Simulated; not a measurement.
# Nb2F12Li4, PBE: a self-consistent calculation at fixed positions

Program: an electronic-structure code (development build), plane waves with its own PAW datasets. The cell is disordered. It was generated, and needn't be a real material.

## Input

Lengths are in Å, energies in eV and positions fractional. Keys for the starting density, mixing and convergence are left out.

```yaml
crystal:
  lattice:
    - [6.798174, -0.705631, 1.236016]
    - [-1.03548, 5.744678, -0.047184]
    - [0.484839, 0.602854, 5.94928]
  atoms:
    - { symbol: Nb, position: [0.253016, 0.277512, 0.182074] }
    - { symbol: Nb, position: [0.652987, 0.545073, 0.626959] }
    - { symbol: F, position: [0.930825, 0.279636, 0.521468] }
    - { symbol: F, position: [0.874935, 0.953887, 0.786719] }
    - { symbol: F, position: [0.945805, 0.202086, 0.001999] }
    - { symbol: F, position: [0.349635, 0.218865, 0.563932] }
    - { symbol: F, position: [0.675227, 0.115914, 0.701809] }
    - { symbol: F, position: [0.109045, 0.277008, 0.692728] }
    - { symbol: F, position: [0.142986, 0.990571, 0.769915] }
    - { symbol: F, position: [0.299936, 0.566217, 0.578667] }
    - { symbol: F, position: [0.790181, 0.422566, 0.963823] }
    - { symbol: F, position: [0.02154, 0.677087, 0.886147] }
    - { symbol: F, position: [0.993383, 0.919798, 0.069616] }
    - { symbol: F, position: [0.329283, 0.914002, 0.524536] }
    - { symbol: Li, position: [0.658928, 0.148893, 0.314703] }
    - { symbol: Li, position: [0.647122, 0.708696, 0.121571] }
    - { symbol: Li, position: [0.10547, 0.708734, 0.333576] }
    - { symbol: Li, position: [0.370399, 0.81598, 0.883551] }
kpoints:
  mp_grid: { grid: [3, 3, 3], shift: [0.5, 0.0, 0.0] }
magnetization:
  spin_polarized: false
scf:
  occupations: { method: fermi_dirac }
  lower_state_search: "off"
hamiltonian:
  pseudopotentials: { kind: paw }
  xc: pbe
basis:
  ecutwfc: 420
```

## Result

- Free energy: -19589.8705 eV per cell, -1088.3261 eV per atom (its zero depends on the PAW datasets)
- Energy extrapolated to zero smearing: -19589.5946 eV per cell
- Valence electrons: 122
- k-points at the start of the run: 14
- Spin: not polarised

Electrons near each atom are the smooth valence density's integral over a sphere (radii in Å: Nb 1.40, F 0.96, Li 1.40). The spheres may overlap, only waves up to 11 Å⁻¹ are summed, and the values aren't ionic charges.

| Atom | Electrons |
|---|---|
| Nb 1 | 10.71 |
| Nb 2 | 10.71 |
| F 3 | 6.61 |
| F 4 | 6.60 |
| F 5 | 6.60 |
| F 6 | 6.65 |
| F 7 | 6.61 |
| F 8 | 6.59 |
| F 9 | 6.61 |
| F 10 | 6.58 |
| F 11 | 6.58 |
| F 12 | 6.57 |
| F 13 | 6.64 |
| F 14 | 6.63 |
| Li 15 | 2.48 |
| Li 16 | 2.52 |
| Li 17 | 2.46 |
| Li 18 | 2.56 |

Long-wave Fourier components of the smooth valence density, as its integral over the cell times exp(-iG·r), in electrons:

| h k l | d, Å | Re | Im |
|---|---|---|---|
| 1 0 0 | 6.415 | 19.9 | -6.58 |
| 0 0 1 | 5.746 | -4.32 | 29.4 |
| 0 1 0 | 5.545 | 4.60 | -17.9 |
| 1 0 1 | 5.031 | 14.3 | 16.7 |
| 1 -1 0 | 5.017 | 11.4 | -1.27 |
| 0 1 1 | 4.339 | 3.10 | 9.48 |
| 1 -1 1 | 3.933 | 7.43 | -5.81 |
| 1 0 -1 | 3.789 | 27.2 | 6.33 |
| 0 1 -1 | 3.714 | 6.44 | 1.44 |
| 1 1 0 | 3.678 | 8.26 | -9.43 |
| 1 -1 -1 | 3.642 | 5.54 | -2.61 |
| 1 1 1 | 3.548 | 8.81 | 13.6 |
| 2 -1 0 | 3.235 | 3.59 | -2.39 |
| 2 0 0 | 3.207 | -9.21 | 3.32 |

This state isn't known to be the ground state.
